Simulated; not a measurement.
# Ba2N, Hartree-Fock: a self-consistent calculation at fixed positions

Program: an electronic-structure code (development build), plane waves with its own PAW datasets. The cell is strained, with displaced atoms. It was generated, and needn't be a real material.

## Input

Lengths are in Å, energies in eV and positions fractional. Keys for the starting density, mixing and convergence are left out.

```yaml
crystal:
  lattice:
    - [1.990853, 3.270992, -0.089833]
    - [-1.985686, 3.268009, -0.025269]
    - [-2.106474, 0.965786, 7.462078]
  atoms:
    - { symbol: Ba, position: [0.30002, 0.519679, 0.814788] }
    - { symbol: Ba, position: [0.730817, 0.545421, 0.229687] }
    - { symbol: "N", position: [0.947857, 0.048993, 0.018009] }
kpoints:
  mp_grid: { grid: [3, 3, 1], shift: [0, 0, 0] }
magnetization:
  spin_polarized: false
scf:
  occupations: { method: fermi_dirac }
hamiltonian:
  pseudopotentials: { kind: paw }
  xc: hf
basis:
  ecutwfc: 420
```

## Result

The hybrid ran on the mesh above. Its free energy and density were then corrected to a 5×6×3 mesh, by adding the change that a PBE run showed between the two meshes.

- Free energy: -12141.3170 eV per cell, -4047.1057 eV per atom (its zero depends on the PAW datasets)
- Valence electrons: 25
- k-points at the start of the run: 5
- Spin: not polarised

Electrons near each atom are the smooth valence density's integral over a sphere (radii in Å: Ba 1.40, N 1.02). The spheres may overlap, only waves up to 11 Å⁻¹ are summed, and the values aren't ionic charges.

| Atom | Electrons |
|---|---|
| Ba 1 | 7.41 |
| Ba 2 | 7.38 |
| N 3 | 4.83 |

Long-wave Fourier components of the smooth valence density, as its integral over the cell times exp(-iG·r), in electrons:

| h k l | d, Å | Re | Im |
|---|---|---|---|
| 0 0 1 | 7.443 | 9.20 | -1.14 |
| 0 0 2 | 3.721 | -3.42 | 1.22 |
| 0 1 1 | 3.361 | 2.28 | -1.17 |
| 1 0 0 | 3.336 | 2.12 | 1.48 |
| 1 0 -1 | 3.292 | -4.37 | 1.33 |
| 1 1 0 | 3.249 | 5.01 | -0.21 |
| 0 1 0 | 3.239 | -3.93 | 0.43 |
| 1 1 1 | 3.108 | -2.35 | 2.51 |
| 0 1 2 | 2.913 | 8.32 | -4.61 |
| 1 1 -1 | 2.863 | 9.71 | -0.53 |
| 1 0 1 | 2.846 | 8.86 | -0.51 |
| 1 0 -2 | 2.765 | 1.06 | 1.41 |
| 0 1 -1 | 2.690 | 1.38 | -0.50 |
| 1 1 2 | 2.596 | 0.41 | 1.03 |

This state isn't known to be the ground state.
